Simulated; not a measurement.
# S4Hg6Au2, r2SCAN with spin-orbit coupling: a self-consistent calculation at fixed positions

Program: an electronic-structure code (development build), plane waves with its own PAW datasets. The cell is a known structure type with other elements put in, at an estimated volume. It was generated, and needn't be a real material.

## Input

Lengths are in Å, energies in eV and positions fractional. Keys for the starting density, mixing and convergence are left out.

```yaml
crystal:
  lattice:
    - [3.899678, 2.251479, 5.685897]
    - [-3.899678, 2.251479, 5.685897]
    - [0.0, -4.502959, 5.685897]
  atoms:
    - { symbol: S, position: [0.138, 0.138, 0.138] }
    - { symbol: S, position: [0.362, 0.362, 0.362] }
    - { symbol: S, position: [0.862, 0.862, 0.862] }
    - { symbol: S, position: [0.638, 0.638, 0.638] }
    - { symbol: Hg, position: [0.97, 0.53, 0.25] }
    - { symbol: Hg, position: [0.25, 0.97, 0.53] }
    - { symbol: Hg, position: [0.53, 0.25, 0.97] }
    - { symbol: Hg, position: [0.03, 0.47, 0.75] }
    - { symbol: Hg, position: [0.75, 0.03, 0.47] }
    - { symbol: Hg, position: [0.47, 0.75, 0.03] }
    - { symbol: Au, position: [0.0, 0.0, 0.0] }
    - { symbol: Au, position: [0.5, 0.5, 0.5] }
kpoints:
  mp_grid: { grid: [3, 3, 3], shift: [0.0, 0.0, 0.0] }
magnetization:
  noncollinear: true
  spin_orbit: true
scf:
  occupations: { method: fermi_dirac, width: 0.0252 }
hamiltonian:
  pseudopotentials: { kind: paw_fr }
  xc: r2scan
basis:
  ecutwfc: 500
```

## Result

- Free energy: -112714.9818 eV per cell, -9392.9151 eV per atom (its zero depends on the PAW datasets)
- Energy extrapolated to zero smearing: -112714.9780 eV per cell
- Valence electrons: 182
- k-points at the start of the run: 6
- Spin: spinor wavefunctions, with every site's spin moment under 0.01 μB

Electrons near each atom are the smooth valence density's integral over a sphere (radii in Å: S 1.32, Hg 1.40, Au 1.40). The spheres may overlap, only waves up to 11 Å⁻¹ are summed, and the values aren't ionic charges.

| Atom | Electrons |
|---|---|
| S 1 | 5.22 |
| S 2 | 5.22 |
| S 3 | 5.22 |
| S 4 | 5.22 |
| Hg 5 | 18.45 |
| Hg 6 | 18.45 |
| Hg 7 | 18.45 |
| Hg 8 | 18.45 |
| Hg 9 | 18.45 |
| Hg 10 | 18.45 |
| Au 11 | 17.88 |
| Au 12 | 17.88 |

Long-wave Fourier components of the smooth valence density, as its integral over the cell times exp(-iG·r), in electrons:

| h k l | d, Å | Re | Im |
|---|---|---|---|
| 1 1 0 | 5.295 | 7.93 | 0.00 |
| 0 1 1 | 5.295 | 7.93 | 0.00 |
| 1 0 1 | 5.295 | 7.93 | 0.00 |
| 1 0 -1 | 3.900 | 3.78 | 0.00 |
| 1 -1 0 | 3.900 | 3.78 | 0.00 |
| 0 1 -1 | 3.900 | 3.78 | 0.00 |
| 2 1 1 | 3.606 | 31.9 | 0.00 |
| 1 1 2 | 3.606 | 31.9 | 0.00 |
| 1 2 1 | 3.606 | 31.9 | 0.00 |
| 2 0 1 | 3.216 | 61.6 | 0.00 |
| 2 1 0 | 3.216 | -61.6 | 0.00 |
| 1 2 0 | 3.216 | 61.6 | 0.00 |
| 0 1 2 | 3.216 | 61.6 | 0.00 |
| 0 2 1 | 3.216 | -61.6 | 0.00 |

This state isn't known to be the ground state.
